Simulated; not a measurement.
# K2ScF6Hg, PBE: a self-consistent calculation at fixed positions

Program: an electronic-structure code (development build), plane waves with its own PAW datasets. The cell is a known structure type with other elements put in, at an estimated volume. It was generated, and needn't be a real material.

## Input

Lengths are in Å, energies in eV and positions fractional. Keys for the starting density, mixing and convergence are left out.

```yaml
crystal:
  lattice:
    - [0.0, 4.280162, 4.280162]
    - [4.280162, 0.0, 4.280162]
    - [4.280162, 4.280162, 0.0]
  atoms:
    - { symbol: K, position: [0.25, 0.25, 0.25] }
    - { symbol: K, position: [0.75, 0.75, 0.75] }
    - { symbol: Sc, position: [0.0, 0.0, 0.0] }
    - { symbol: F, position: [0.7658, 0.2342, 0.2342] }
    - { symbol: F, position: [0.2342, 0.7658, 0.2342] }
    - { symbol: F, position: [0.2342, 0.7658, 0.7658] }
    - { symbol: F, position: [0.7658, 0.2342, 0.7658] }
    - { symbol: F, position: [0.2342, 0.2342, 0.7658] }
    - { symbol: F, position: [0.7658, 0.7658, 0.2342] }
    - { symbol: Hg, position: [0.5, 0.5, 0.5] }
kpoints:
  mp_grid: { grid: [4, 4, 4], shift: [0.0, 0.0, 0.0] }
magnetization:
  spin_polarized: false
scf:
  occupations: { method: fermi_dirac }
  lower_state_search: "off"
hamiltonian:
  pseudopotentials: { kind: paw }
  xc: pbe
basis:
  ecutwfc: 420
```

## Result

- Free energy: -23885.1933 eV per cell, -2388.5193 eV per atom (its zero depends on the PAW datasets)
- Energy extrapolated to zero smearing: -23885.1418 eV per cell
- Valence electrons: 91
- k-points at the start of the run: 8
- Spin: not polarised

Electrons near each atom are the smooth valence density's integral over a sphere (radii in Å: K 1.40, Sc 1.40, F 0.96, Hg 1.40). The spheres may overlap, only waves up to 11 Å⁻¹ are summed, and the values aren't ionic charges.

| Atom | Electrons |
|---|---|
| K 1 | 7.81 |
| K 2 | 7.81 |
| Sc 3 | 10.34 |
| F 4 | 6.73 |
| F 5 | 6.73 |
| F 6 | 6.73 |
| F 7 | 6.73 |
| F 8 | 6.73 |
| F 9 | 6.73 |
| Hg 10 | 18.65 |

Long-wave Fourier components of the smooth valence density, as its integral over the cell times exp(-iG·r), in electrons:

| h k l | d, Å | Re | Im |
|---|---|---|---|
| 0 0 1 | 4.942 | -4.22 | 0.00 |
| 0 1 0 | 4.942 | -4.22 | 0.00 |
| 1 0 0 | 4.942 | -4.22 | 0.00 |
| 1 1 1 | 4.942 | -4.22 | 0.00 |
| 0 1 1 | 4.280 | 23.5 | 0.00 |
| 1 0 1 | 4.280 | 23.5 | 0.00 |
| 1 1 0 | 4.280 | 23.5 | 0.00 |
| 0 1 -1 | 3.026 | 18.5 | 0.00 |
| 1 0 -1 | 3.026 | 18.5 | 0.00 |
| 1 1 2 | 3.026 | 18.5 | 0.00 |
| 1 2 1 | 3.026 | 18.5 | 0.00 |
| 1 -1 0 | 3.026 | 18.5 | 0.00 |
| 2 1 1 | 3.026 | 18.5 | 0.00 |
| 0 1 2 | 2.581 | -6.40 | 0.00 |

This state isn't known to be the ground state.
